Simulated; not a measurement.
# Y2Li2F8, PBE: a self-consistent calculation at fixed positions

Program: an electronic-structure code (development build), plane waves with its own PAW datasets. The cell is a slab in vacuum. It was generated, and needn't be a real material.

## Input

Lengths are in Å, energies in eV and positions fractional. Keys for the starting density, mixing and convergence are left out.

```yaml
crystal:
  lattice:
    - [5.174019, 0.0, 0.0]
    - [2.688254, 5.934655, 0.0]
    - [0.0, 0.0, 19.88277793]
  atoms:
    - { symbol: "Y", position: [0.587197, 0.819785, 0.42825227] }
    - { symbol: "Y", position: [0.290286, 0.413216, 0.48798937] }
    - { symbol: Li, position: [0.989434, 0.004397, 0.54547939] }
    - { symbol: Li, position: [0.696742, 0.585729, 0.60401849] }
    - { symbol: F, position: [0.683645, 0.061249, 0.48730598] }
    - { symbol: F, position: [0.843788, 0.626947, 0.52022373] }
    - { symbol: F, position: [0.161764, 0.207559, 0.56523732] }
    - { symbol: F, position: [0.599679, 0.4667, 0.41521573] }
    - { symbol: F, position: [0.202961, 0.151165, 0.42623768] }
    - { symbol: F, position: [0.027729, 0.609606, 0.39598151] }
    - { symbol: F, position: [0.504937, 0.399189, 0.58236014] }
    - { symbol: F, position: [0.277359, 0.763178, 0.497604] }
kpoints:
  mp_grid: { grid: [4, 3, 1], shift: [0.5, 0.5, 0.0] }
magnetization:
  spin_polarized: false
scf:
  occupations: { method: fermi_dirac }
hamiltonian:
  pseudopotentials: { kind: paw }
  xc: pbe
basis:
  ecutwfc: 420
```

## Result

- Free energy: -14593.0010 eV per cell, -1216.0834 eV per atom (its zero depends on the PAW datasets)
- Energy extrapolated to zero smearing: -14593.0010 eV per cell
- Valence electrons: 84
- k-points at the start of the run: 6
- Spin: not polarised

Electrons near each atom are the smooth valence density's integral over a sphere (radii in Å: Y 1.40, Li 1.40, F 0.96). The spheres may overlap, only waves up to 11 Å⁻¹ are summed, and the values aren't ionic charges.

| Atom | Electrons |
|---|---|
| Y 1 | 8.86 |
| Y 2 | 8.92 |
| Li 3 | 3.36 |
| Li 4 | 2.93 |
| F 5 | 6.75 |
| F 6 | 6.75 |
| F 7 | 6.70 |
| F 8 | 6.71 |
| F 9 | 6.71 |
| F 10 | 6.71 |
| F 11 | 6.72 |
| F 12 | 6.75 |

Long-wave Fourier components of the smooth valence density, as the integral over the cell of the density times exp(-iG·r), in electrons:

| h k l | d, Å | Re | Im |
|---|---|---|---|
| 0 0 1 | 19.883 | -76.6 | -7.40 |
| 0 0 2 | 9.941 | 57.2 | 12.0 |
| 0 0 3 | 6.628 | -32.0 | -12.3 |
| 0 1 0 | 5.935 | -12.9 | -0.15 |
| 0 1 1 | 5.687 | 16.2 | 0.38 |
| 0 1 -1 | 5.687 | 5.00 | -0.16 |
| 0 1 2 | 5.096 | -13.9 | 0.28 |
| 0 1 -2 | 5.096 | 4.51 | 0.17 |
| 0 0 4 | 4.971 | 8.61 | 8.65 |
| 1 1 0 | 4.772 | -8.22 | 0.77 |
| 1 0 0 | 4.713 | -6.89 | -5.32 |
| 1 1 1 | 4.641 | 7.41 | 3.17 |
| 1 1 -1 | 4.641 | 7.25 | -5.79 |
| 1 0 1 | 4.586 | 6.57 | 4.92 |

This state isn't known to be the ground state.
